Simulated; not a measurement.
# In2Au4Pr2, PBE: a self-consistent calculation at fixed positions

Program: an electronic-structure code (development build), plane waves with its own PAW datasets. The cell is strained, with displaced atoms. It was generated, and needn't be a real material.

## Input

Lengths are in Å, energies in eV and positions fractional. Keys for the starting density, mixing and convergence are left out.

```yaml
crystal:
  lattice:
    - [-3.509698, -0.007887, 3.517379]
    - [3.530349, -0.004973, 3.53803]
    - [0.002914, 6.996478, -0.01286]
  atoms:
    - { symbol: In, position: [0.016537, 0.028796, 0.983854] }
    - { symbol: In, position: [0.542672, 0.503504, 0.499656] }
    - { symbol: Au, position: [0.003365, 0.487743, 0.236733] }
    - { symbol: Au, position: [0.505942, 0.012868, 0.750063] }
    - { symbol: Au, position: [0.985662, 0.56242, 0.702037] }
    - { symbol: Au, position: [0.51081, 0.978447, 0.263928] }
    - { symbol: Pr, position: [0.99927, 0.017841, 0.467514] }
    - { symbol: Pr, position: [0.522954, 0.519108, 0.008232] }
kpoints:
  mp_grid: { grid: [4, 4, 3], shift: [0.5, 0.5, 0.5] }
magnetization:
  spin_polarized: false
scf:
  occupations: { method: fermi_dirac }
  lower_state_search: "off"
hamiltonian:
  pseudopotentials: { kind: paw }
  xc: pbe
basis:
  ecutwfc: 420
```

## Result

- Free energy: -77665.8002 eV per cell, -9708.2250 eV per atom (its zero depends on the PAW datasets)
- Energy extrapolated to zero smearing: -77665.3678 eV per cell
- Valence electrons: 128
- k-points at the start of the run: 24
- Spin: not polarised

Electrons near each atom are the smooth valence density's integral over a sphere (radii in Å: In 1.40, Au 1.40, Pr 1.40). The spheres may overlap, only waves up to 11 Å⁻¹ are summed, and the values aren't ionic charges.

| Atom | Electrons |
|---|---|
| In 1 | 11.45 |
| In 2 | 11.54 |
| Au 3 | 17.95 |
| Au 4 | 17.86 |
| Au 5 | 17.92 |
| Au 6 | 17.95 |
| Pr 7 | 10.56 |
| Pr 8 | 10.46 |

Long-wave Fourier components of the smooth valence density, as its integral over the cell times exp(-iG·r), in electrons:

| h k l | d, Å | Re | Im |
|---|---|---|---|
| 0 0 1 | 6.996 | -5.04 | -2.28 |
| 0 1 0 | 4.998 | 0.93 | 4.11 |
| 1 0 0 | 4.969 | 0.40 | 5.80 |
| 0 1 -1 | 4.071 | 7.83 | -3.51 |
| 0 1 1 | 4.063 | 1.37 | -0.45 |
| 1 0 -1 | 4.057 | 1.94 | -1.88 |
| 1 0 1 | 4.045 | 0.10 | -3.82 |
| 1 1 0 | 3.528 | -22.6 | -3.52 |
| 1 -1 0 | 3.520 | -20.8 | -3.55 |
| 0 0 2 | 3.498 | -20.3 | -3.63 |
| 1 1 -1 | 3.155 | 9.85 | -2.20 |
| 1 -1 -1 | 3.146 | -6.15 | 2.52 |
| 1 1 1 | 3.145 | -3.02 | -1.72 |
| 1 -1 1 | 3.143 | 13.2 | 4.01 |

This state isn't known to be the ground state.
